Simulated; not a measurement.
# Mg2Si, r2SCAN: a self-consistent calculation at fixed positions

Program: an electronic-structure code (development build), plane waves with its own PAW datasets. The cell matches entry 1538127 of the Crystallography Open Database, at 0.996 times its volume per atom.

## Input

Lengths are in Å, energies in eV and positions fractional. Keys for the starting density, mixing and convergence are left out.

```yaml
crystal:
  lattice:
    - [0.0, 3.164954, 3.164954]
    - [3.164954, 0.0, 3.164954]
    - [3.164954, 3.164954, 0.0]
  atoms:
    - { symbol: Mg, position: [0.25, 0.25, 0.25] }
    - { symbol: Mg, position: [0.75, 0.75, 0.75] }
    - { symbol: Si, position: [0.0, 0.0, 0.0] }
kpoints:
  mp_grid: { grid: [5, 5, 5], shift: [0.0, 0.0, 0.0] }
magnetization:
  spin_polarized: false
scf:
  occupations: { method: fermi_dirac }
  lower_state_search: "off"
hamiltonian:
  pseudopotentials: { kind: paw }
  xc: r2scan
basis:
  ecutwfc: 500
```

## Result

- Free energy: -4492.4446 eV per cell, -1497.4815 eV per atom (its zero depends on the PAW datasets)
- Energy extrapolated to zero smearing: -4492.4432 eV per cell
- Valence electrons: 24
- k-points at the start of the run: 10
- Spin: not polarised

Electrons near each atom are the smooth valence density's integral over a sphere (radii in Å: Mg 1.40, Si 1.40). The spheres may overlap, only waves up to 11 Å⁻¹ are summed, and the values aren't ionic charges.

| Atom | Electrons |
|---|---|
| Mg 1 | 8.96 |
| Mg 2 | 8.96 |
| Si 3 | 3.41 |

Long-wave Fourier components of the smooth valence density, as its integral over the cell times exp(-iG·r), in electrons:

| h k l | d, Å | Re | Im |
|---|---|---|---|
| 1 1 1 | 3.655 | 1.84 | 0.00 |
| 0 0 1 | 3.655 | 1.84 | 0.00 |
| 0 1 0 | 3.655 | 1.84 | 0.00 |
| 1 0 0 | 3.655 | 1.84 | 0.00 |
| 0 1 1 | 3.165 | -13.1 | 0.00 |
| 1 0 1 | 3.165 | -13.1 | 0.00 |
| 1 1 0 | 3.165 | -13.1 | 0.00 |
| 0 1 -1 | 2.238 | 12.4 | 0.00 |
| 1 0 -1 | 2.238 | 12.4 | 0.00 |
| 1 1 2 | 2.238 | 12.4 | 0.00 |
| 1 2 1 | 2.238 | 12.4 | 0.00 |
| 1 -1 0 | 2.238 | 12.4 | 0.00 |
| 2 1 1 | 2.238 | 12.4 | 0.00 |
| 0 1 2 | 1.909 | -0.17 | 0.00 |

This state isn't known to be the ground state.
